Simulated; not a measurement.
# Sm6Sb2O6, PBE: a self-consistent calculation at fixed positions

Program: an electronic-structure code (development build), plane waves with its own PAW datasets. The cell matches entry 4102588 of the Crystallography Open Database, at 1.018 times its volume per atom.

## Input

Lengths are in Å, energies in eV and positions fractional. Keys for the starting density, mixing and convergence are left out.

```yaml
crystal:
  lattice:
    - [0.0, 3.973086, 0.0]
    - [6.704791, -1.986543, 0.0]
    - [-1.019549, 1.986543, -10.554222]
  atoms:
    - { symbol: Sm, position: [0.11901, 0.79415, 0.55613] }
    - { symbol: Sm, position: [0.88099, 0.20585, 0.44387] }
    - { symbol: Sm, position: [0.34352, 0.89398, 0.20694] }
    - { symbol: Sm, position: [0.65648, 0.10602, 0.79306] }
    - { symbol: Sm, position: [0.87253, 0.64543, 0.90037] }
    - { symbol: Sm, position: [0.12747, 0.35457, 0.09963] }
    - { symbol: Sb, position: [0.38089, 0.44292, 0.68114] }
    - { symbol: Sb, position: [0.61911, 0.55708, 0.31886] }
    - { symbol: O, position: [0.311, 0.0315, 0.4095] }
    - { symbol: O, position: [0.689, 0.9685, 0.5905] }
    - { symbol: O, position: [0.3367, 0.6878, 0.0144] }
    - { symbol: O, position: [0.6633, 0.3122, 0.9856] }
    - { symbol: O, position: [0.9358, 0.0679, 0.1963] }
    - { symbol: O, position: [0.0642, 0.9321, 0.8037] }
kpoints:
  mp_grid: { grid: [5, 3, 2], shift: [0.0, 0.0, 0.5] }
magnetization:
  spin_polarized: false
scf:
  occupations: { method: fermi_dirac }
  lower_state_search: "off"
hamiltonian:
  pseudopotentials: { kind: paw }
  xc: pbe
basis:
  ecutwfc: 420
```

## Result

- Free energy: -65837.0483 eV per cell, -4702.6463 eV per atom (its zero depends on the PAW datasets)
- Energy extrapolated to zero smearing: -65834.8284 eV per cell
- Valence electrons: 162
- k-points at the start of the run: 15
- Spin: not polarised

Electrons near each atom are the smooth valence density's integral over a sphere (radii in Å: Sm 1.40, Sb 1.40, O 0.95). The spheres may overlap, only waves up to 11 Å⁻¹ are summed, and the values aren't ionic charges.

| Atom | Electrons |
|---|---|
| Sm 1 | 13.72 |
| Sm 2 | 13.72 |
| Sm 3 | 13.79 |
| Sm 4 | 13.79 |
| Sm 5 | 13.77 |
| Sm 6 | 13.77 |
| Sb 7 | 13.18 |
| Sb 8 | 13.18 |
| O 9 | 5.69 |
| O 10 | 5.69 |
| O 11 | 5.65 |
| O 12 | 5.65 |
| O 13 | 5.65 |
| O 14 | 5.65 |

Long-wave Fourier components of the smooth valence density, as its integral over the cell times exp(-iG·r), in electrons:

| h k l | d, Å | Re | Im |
|---|---|---|---|
| 0 0 1 | 10.554 | -2.14 | 0.00 |
| 0 1 0 | 6.674 | 4.60 | 0.00 |
| 0 1 -1 | 5.903 | -12.8 | 0.00 |
| 0 1 1 | 5.410 | -15.9 | 0.00 |
| 0 0 2 | 5.277 | -3.87 | 0.00 |
| 0 1 -2 | 4.348 | -7.51 | 0.00 |
| 0 1 2 | 3.958 | -8.83 | 0.00 |
| 1 0 0 | 3.766 | 3.08 | 0.00 |
| 1 -1 1 | 3.766 | 3.08 | 0.00 |
| 1 0 1 | 3.730 | -7.80 | 0.00 |
| 1 -1 0 | 3.730 | -7.80 | 0.00 |
| 0 0 3 | 3.518 | -8.42 | 0.00 |
| 1 0 -1 | 3.388 | 10.8 | 0.00 |
| 1 -1 2 | 3.388 | 10.8 | 0.00 |

This state isn't known to be the ground state.
